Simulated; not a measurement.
# Rh2Sn2, r2SCAN with spin-orbit coupling: a self-consistent calculation at fixed positions

Program: an electronic-structure code (development build), plane waves with its own PAW datasets. The cell matches entry 9008915 of the Crystallography Open Database, at 1.050 times its volume per atom.

## Input

Lengths are in Å, energies in eV and positions fractional. Keys for the starting density, mixing and convergence are left out.

```yaml
crystal:
  lattice:
    - [2.205417, 3.819893, 0.0]
    - [-2.205417, 3.819893, 0.0]
    - [0.0, 0.0, 5.645663]
  atoms:
    - { symbol: Rh, position: [0.0, 0.0, 0.0], spin: 1, spin_axis: [0.0, 0.0, 1.0] }
    - { symbol: Rh, position: [0.0, 0.0, 0.5], spin: 1, spin_axis: [0.0, 0.0, 1.0] }
    - { symbol: Sn, position: [0.33333, 0.33334, 0.25] }
    - { symbol: Sn, position: [0.66666, 0.66667, 0.75] }
kpoints:
  mp_grid: { grid: [5, 5, 3], shift: [0.0, 0.0, 0.0] }
magnetization:
  noncollinear: true
  spin_orbit: true
scf:
  occupations: { method: fermi_dirac }
hamiltonian:
  pseudopotentials: { kind: paw_fr }
  xc: r2scan
basis:
  ecutwfc: 500
```

## Result

- Free energy: -24874.0390 eV per cell, -6218.5098 eV per atom (its zero depends on the PAW datasets)
- Energy extrapolated to zero smearing: -24873.9726 eV per cell
- Valence electrons: 62
- k-points at the start of the run: 10
- Spin: spinor wavefunctions, with every site's spin moment under 0.01 μB

Electrons near each atom are the smooth valence density's integral over a sphere (radii in Å: Rh 1.40, Sn 1.40). The spheres may overlap, only waves up to 11 Å⁻¹ are summed, and the values aren't ionic charges.

| Atom | Electrons |
|---|---|
| Rh 1 | 16.09 |
| Rh 2 | 16.09 |
| Sn 3 | 12.09 |
| Sn 4 | 12.09 |

Long-wave Fourier components of the smooth valence density, as the integral over the cell of the density times exp(-iG·r), in electrons:

| h k l | d, Å | Re | Im |
|---|---|---|---|
| 1 0 0 | 3.820 | 15.7 | 0.00 |
| 0 1 0 | 3.820 | 15.7 | 0.00 |
| 1 1 0 | 3.820 | 15.7 | 0.00 |
| 1 0 1 | 3.164 | -14.6 | 0.00 |
| 1 0 -1 | 3.164 | 14.6 | 0.00 |
| 0 1 1 | 3.164 | -14.6 | 0.00 |
| 0 1 -1 | 3.164 | 14.6 | 0.00 |
| 1 1 1 | 3.164 | 14.6 | 0.00 |
| 1 1 -1 | 3.164 | -14.6 | 0.00 |
| 0 0 2 | 2.823 | 4.82 | 0.00 |
| 0 1 2 | 2.270 | 22.1 | 0.00 |
| 0 1 -2 | 2.270 | 22.1 | 0.00 |
| 1 0 2 | 2.270 | 22.1 | 0.00 |
| 1 0 -2 | 2.270 | 22.1 | 0.00 |

This state isn't known to be the ground state.
